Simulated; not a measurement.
# PdI2, PBE: a self-consistent calculation at fixed positions

Program: an electronic-structure code (development build), plane waves with its own PAW datasets. The cell is a known structure type with other elements put in, then strained and with its atoms displaced. It was generated, and needn't be a real material.

## Input

Lengths are in Å, energies in eV and positions fractional. Keys for the starting density, mixing and convergence are left out.

```yaml
crystal:
  lattice:
    - [1.895828, 3.597219, -0.104851]
    - [-2.263734, 3.80963, -0.075129]
    - [-0.049659, -0.173615, 6.702203]
  atoms:
    - { symbol: Pd, position: [0.994168, 0.978221, 0.005202] }
    - { symbol: I, position: [0.323997, 0.322208, 0.245021] }
    - { symbol: I, position: [0.67025, 0.656741, 0.76776] }
kpoints:
  mp_grid: { grid: [5, 5, 3], shift: [0.0, 0.0, 0.5] }
magnetization:
  spin_polarized: false
scf:
  occupations: { method: fermi_dirac }
  lower_state_search: "off"
hamiltonian:
  pseudopotentials: { kind: paw }
  xc: pbe
basis:
  ecutwfc: 420
```

## Result

- Free energy: -21998.9115 eV per cell, -7332.9705 eV per atom (its zero depends on the PAW datasets)
- Energy extrapolated to zero smearing: -21998.8354 eV per cell
- Valence electrons: 52
- k-points at the start of the run: 38
- Spin: not polarised

Electrons near each atom are the smooth valence density's integral over a sphere (radii in Å: Pd 1.40, I 1.40). The spheres may overlap, only waves up to 11 Å⁻¹ are summed, and the values aren't ionic charges.

| Atom | Electrons |
|---|---|
| Pd 1 | 17.02 |
| I 2 | 14.99 |
| I 3 | 15.00 |

Long-wave Fourier components of the smooth valence density, as the integral over the cell of the density times exp(-iG·r), in electrons:

| h k l | d, Å | Re | Im |
|---|---|---|---|
| 0 0 1 | 6.695 | 18.5 | -0.62 |
| 0 1 0 | 3.779 | 1.55 | 1.06 |
| 1 1 0 | 3.686 | 0.51 | 1.23 |
| 1 0 0 | 3.465 | 2.36 | 0.28 |
| 0 0 2 | 3.348 | -9.12 | 0.93 |
| 0 1 -1 | 3.304 | 30.2 | 4.01 |
| 1 1 -1 | 3.301 | -6.81 | 0.18 |
| 0 1 1 | 3.277 | -7.21 | 0.79 |
| 1 1 1 | 3.161 | 28.8 | 2.44 |
| 1 0 -1 | 3.128 | 29.7 | 1.86 |
| 1 0 1 | 3.029 | -6.89 | 0.46 |
| 1 1 -2 | 2.544 | 16.7 | 3.53 |
| 0 1 -2 | 2.518 | 20.0 | 3.52 |
| 0 1 2 | 2.494 | 16.0 | 0.62 |

This state isn't known to be the ground state.
